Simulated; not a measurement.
# Ag2Fe2Se4, PBE: a self-consistent calculation at fixed positions

Program: an electronic-structure code (development build), plane waves with its own PAW datasets. The cell is a known structure type with other elements put in, then strained and with its atoms displaced. It was generated, and needn't be a real material.

## Input

Lengths are in Å, energies in eV and positions fractional. Keys for the starting density, mixing and convergence are left out.

```yaml
crystal:
  lattice:
    - [0.124978, 5.610343, 0.012945]
    - [5.73412, 0.124978, 0.071494]
    - [2.858228, 2.854747, -5.693167]
  atoms:
    - { symbol: Ag, position: [0.998072, 0.009879, 0.999279] }
    - { symbol: Ag, position: [0.752137, 0.248511, 0.499925] }
    - { symbol: Fe, position: [0.506975, 0.50016, 0.99349], spin: 4, spin_axis: [0.32583, 0.70409, -0.63094] }
    - { symbol: Fe, position: [0.24795, 0.733925, 0.499999], spin: 4, spin_axis: [-0.43617, 0.09958, 0.89434] }
    - { symbol: Se, position: [0.379608, 0.409276, 0.747775] }
    - { symbol: Se, position: [0.591738, 0.122859, 0.245799] }
    - { symbol: Se, position: [0.877295, 0.831113, 0.753893] }
    - { symbol: Se, position: [0.150022, 0.634676, 0.251689] }
kpoints:
  mp_grid: { grid: [4, 4, 3], shift: [0.5, 0.5, 0.0] }
magnetization:
  noncollinear: true
  spin_orbit: false
scf:
  occupations: { method: cold, width: 0.1603 }
hamiltonian:
  pseudopotentials: { kind: paw }
  xc: pbe
basis:
  ecutwfc: 420
```

## Result

- Free energy: -46019.5265 eV per cell, -5752.4408 eV per atom (its zero depends on the PAW datasets)
- Energy extrapolated to zero smearing: -46019.5334 eV per cell
- Valence electrons: 134
- k-points at the start of the run: 24
- Spin: spinor wavefunctions
- Total spin moment of the cell: about (0.0, 0.0, 0.0) μB

Electrons near each atom are the smooth valence density's integral over a sphere (radii in Å: Ag 1.40, Fe 1.40, Se 1.40). The spheres may overlap, only waves up to 11 Å⁻¹ are summed, and the values aren't ionic charges. The spin moments are the program's own, under a smooth weight round each atom that overlaps its neighbours', so an atom can show some of a neighbour's spin and they needn't add up to the total.

| Atom | Electrons | Spin moment (x, y, z), μB |
|---|---|---|
| Ag 1 | 18.14 | 0.00, 0.00, 0.00 |
| Ag 2 | 18.09 | 0.00, 0.00, 0.00 |
| Fe 3 | 15.53 | 1.24, 1.05, -2.48 |
| Fe 4 | 15.61 | -1.23, -1.03, 2.46 |
| Se 5 | 15.22 | 0.00, 0.00, 0.01 |
| Se 6 | 15.17 | 0.01, 0.01, -0.02 |
| Se 7 | 15.17 | 0.00, 0.00, 0.01 |
| Se 8 | 15.19 | -0.01, -0.01, 0.02 |

Long-wave Fourier components of the smooth valence density, as its integral over the cell times exp(-iG·r), in electrons:

| h k l | d, Å | Re | Im |
|---|---|---|---|
| 0 0 1 | 5.734 | 0.35 | 0.64 |
| 0 1 0 | 5.176 | -3.10 | 1.91 |
| 0 1 1 | 5.075 | 0.35 | -4.68 |
| 1 0 0 | 5.044 | -0.86 | -0.36 |
| 1 0 1 | 5.029 | -1.87 | 1.99 |
| 1 1 1 | 4.098 | 0.03 | -2.01 |
| 1 -1 0 | 3.921 | -0.45 | -0.50 |
| 1 1 0 | 3.367 | 50.9 | 45.4 |
| 1 1 2 | 3.302 | 50.9 | -43.6 |
| 1 -1 1 | 3.259 | 50.2 | 44.3 |
| 0 1 -1 | 3.217 | 6.34 | 5.83 |
| 1 -1 -1 | 3.216 | 49.7 | -46.0 |
| 1 0 -1 | 3.164 | 4.24 | -2.50 |
| 1 0 2 | 3.153 | 4.62 | 5.42 |

This state isn't known to be the ground state.
